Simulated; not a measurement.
# Cr6Ge2O2, PBE with spin-orbit coupling: a self-consistent calculation at fixed positions

Program: an electronic-structure code (development build), plane waves with its own PAW datasets. The cell is a known structure type with other elements put in, at an estimated volume. It was generated, and needn't be a real material.

## Input

Lengths are in Å, energies in eV and positions fractional. Keys for the starting density, mixing and convergence are left out.

```yaml
crystal:
  lattice:
    - [5.45523, 0.0, 0.0]
    - [0.0, 5.45523, 0.0]
    - [0.0, 0.0, 4.071885]
  atoms:
    - { symbol: Cr, position: [0.2041, 0.7041, 0.0655] }
    - { symbol: Cr, position: [0.7041, 0.7959, 0.9345] }
    - { symbol: Cr, position: [0.7959, 0.2959, 0.0655] }
    - { symbol: Cr, position: [0.2959, 0.2041, 0.9345] }
    - { symbol: Ge, position: [0.0, 0.5, 0.548] }
    - { symbol: Ge, position: [0.5, 0.0, 0.452] }
    - { symbol: Cr, position: [0.0, 0.0, 0.5] }
    - { symbol: Cr, position: [0.5, 0.5, 0.5] }
    - { symbol: O, position: [0.0, 0.0, 0.0] }
    - { symbol: O, position: [0.5, 0.5, 0.0] }
kpoints:
  mp_grid: { grid: [4, 4, 5], shift: [0.0, 0.0, 0.0] }
magnetization:
  noncollinear: true
  spin_orbit: true
scf:
  occupations: { method: gaussian, width: 0.0141 }
hamiltonian:
  pseudopotentials: { kind: paw_fr }
  xc: pbe
basis:
  ecutwfc: 420
```

## Result

- Free energy: -29990.2615 eV per cell, -2999.0261 eV per atom (its zero depends on the PAW datasets)
- Energy extrapolated to zero smearing: -29990.2610 eV per cell
- Valence electrons: 124
- k-points at the start of the run: 18
- Spin: spinor wavefunctions, with every site's spin moment under 0.01 μB

Electrons near each atom are the smooth valence density's integral over a sphere (radii in Å: Cr 1.40, Ge 1.40, O 0.95). The spheres may overlap, only waves up to 11 Å⁻¹ are summed, and the values aren't ionic charges.

| Atom | Electrons |
|---|---|
| Cr 1 | 13.83 |
| Cr 2 | 13.83 |
| Cr 3 | 13.83 |
| Cr 4 | 13.83 |
| Ge 5 | 13.23 |
| Ge 6 | 13.23 |
| Cr 7 | 13.67 |
| Cr 8 | 13.67 |
| O 9 | 5.83 |
| O 10 | 5.83 |

Long-wave Fourier components of the smooth valence density, as its integral over the cell times exp(-iG·r), in electrons:

| h k l | d, Å | Re | Im |
|---|---|---|---|
| 0 0 1 | 4.072 | 6.80 | 0.00 |
| 1 1 0 | 3.857 | 5.77 | 0.00 |
| 1 -1 0 | 3.857 | 5.77 | 0.00 |
| 0 1 1 | 3.263 | 0.00 | -1.44 |
| 0 1 -1 | 3.263 | 0.00 | 1.44 |
| 1 0 1 | 3.263 | 0.00 | 1.44 |
| 1 0 -1 | 3.263 | 0.00 | -1.44 |
| 1 1 1 | 2.800 | 5.29 | -13.3 |
| 1 1 -1 | 2.800 | 5.29 | 13.3 |
| 1 -1 1 | 2.800 | 5.29 | 13.3 |
| 1 -1 -1 | 2.800 | 5.29 | -13.3 |
| 0 2 0 | 2.728 | 14.3 | 0.00 |
| 2 0 0 | 2.728 | 14.3 | 0.00 |
| 1 2 0 | 2.440 | -16.8 | 0.00 |

A later search on this cell and these settings reached a state 101 meV per atom lower, so the state above isn't the ground state.
